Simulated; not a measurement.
# Sn3F9, r2SCAN: a self-consistent calculation at fixed positions

Program: an electronic-structure code (development build), plane waves with its own PAW datasets. The cell is a known structure type with other elements put in, at an estimated volume. It was generated, and needn't be a real material.

## Input

Lengths are in Å, energies in eV and positions fractional. Keys for the starting density, mixing and convergence are left out.

```yaml
crystal:
  lattice:
    - [5.653562, 0.0, 0.0]
    - [-2.826781, 4.89613, 0.0]
    - [0.0, 0.0, 7.40773]
  atoms:
    - { symbol: Sn, position: [0.0, 0.0, 0.0] }
    - { symbol: Sn, position: [0.3333, 0.6667, 0.667] }
    - { symbol: Sn, position: [0.6667, 0.3333, 0.333] }
    - { symbol: F, position: [0.667, 0.667, 0.5] }
    - { symbol: F, position: [0.333, 0.0, 0.5] }
    - { symbol: F, position: [0.0, 0.333, 0.5] }
    - { symbol: F, position: [0.167, 0.833, 0.167] }
    - { symbol: F, position: [0.167, 0.334, 0.167] }
    - { symbol: F, position: [0.666, 0.833, 0.167] }
    - { symbol: F, position: [0.833, 0.167, 0.833] }
    - { symbol: F, position: [0.334, 0.167, 0.833] }
    - { symbol: F, position: [0.833, 0.666, 0.833] }
kpoints:
  mp_grid: { grid: [4, 4, 3], shift: [0.0, 0.0, 0.5] }
magnetization:
  spin_polarized: false
scf:
  occupations: { method: fermi_dirac, width: 0.0105 }
  lower_state_search: "off"
hamiltonian:
  pseudopotentials: { kind: paw }
  xc: r2scan
basis:
  ecutwfc: 500
```

## Result

- Free energy: -25404.4049 eV per cell, -2117.0337 eV per atom (its zero depends on the PAW datasets)
- Energy extrapolated to zero smearing: -25404.4000 eV per cell
- Valence electrons: 105
- k-points at the start of the run: 17
- Spin: not polarised

Electrons near each atom are the smooth valence density's integral over a sphere (radii in Å: Sn 1.40, F 0.96). The spheres may overlap, only waves up to 11 Å⁻¹ are summed, and the values aren't ionic charges.

| Atom | Electrons |
|---|---|
| Sn 1 | 12.42 |
| Sn 2 | 11.72 |
| Sn 3 | 11.72 |
| F 4 | 6.66 |
| F 5 | 6.66 |
| F 6 | 6.66 |
| F 7 | 6.68 |
| F 8 | 6.68 |
| F 9 | 6.68 |
| F 10 | 6.68 |
| F 11 | 6.68 |
| F 12 | 6.68 |

Long-wave Fourier components of the smooth valence density, as its integral over the cell times exp(-iG·r), in electrons:

| h k l | d, Å | Re | Im |
|---|---|---|---|
| 0 0 1 | 7.408 | 0.14 | 0.00 |
| 0 1 0 | 4.896 | 6.46 | 0.00 |
| 1 0 0 | 4.896 | 6.46 | 0.00 |
| 1 -1 0 | 4.896 | 6.45 | 0.00 |
| 0 1 1 | 4.085 | 12.3 | 0.00 |
| 0 1 -1 | 4.085 | 22.8 | 0.00 |
| 1 0 1 | 4.085 | 22.8 | 0.00 |
| 1 0 -1 | 4.085 | 12.3 | 0.00 |
| 1 -1 1 | 4.085 | 12.3 | 0.00 |
| 1 -1 -1 | 4.085 | 22.8 | 0.00 |
| 0 0 2 | 3.704 | -0.46 | 0.00 |
| 0 1 2 | 2.954 | 29.3 | 0.00 |
| 0 1 -2 | 2.954 | -10.9 | 0.00 |
| 1 0 2 | 2.954 | -10.9 | 0.00 |

This state isn't known to be the ground state.
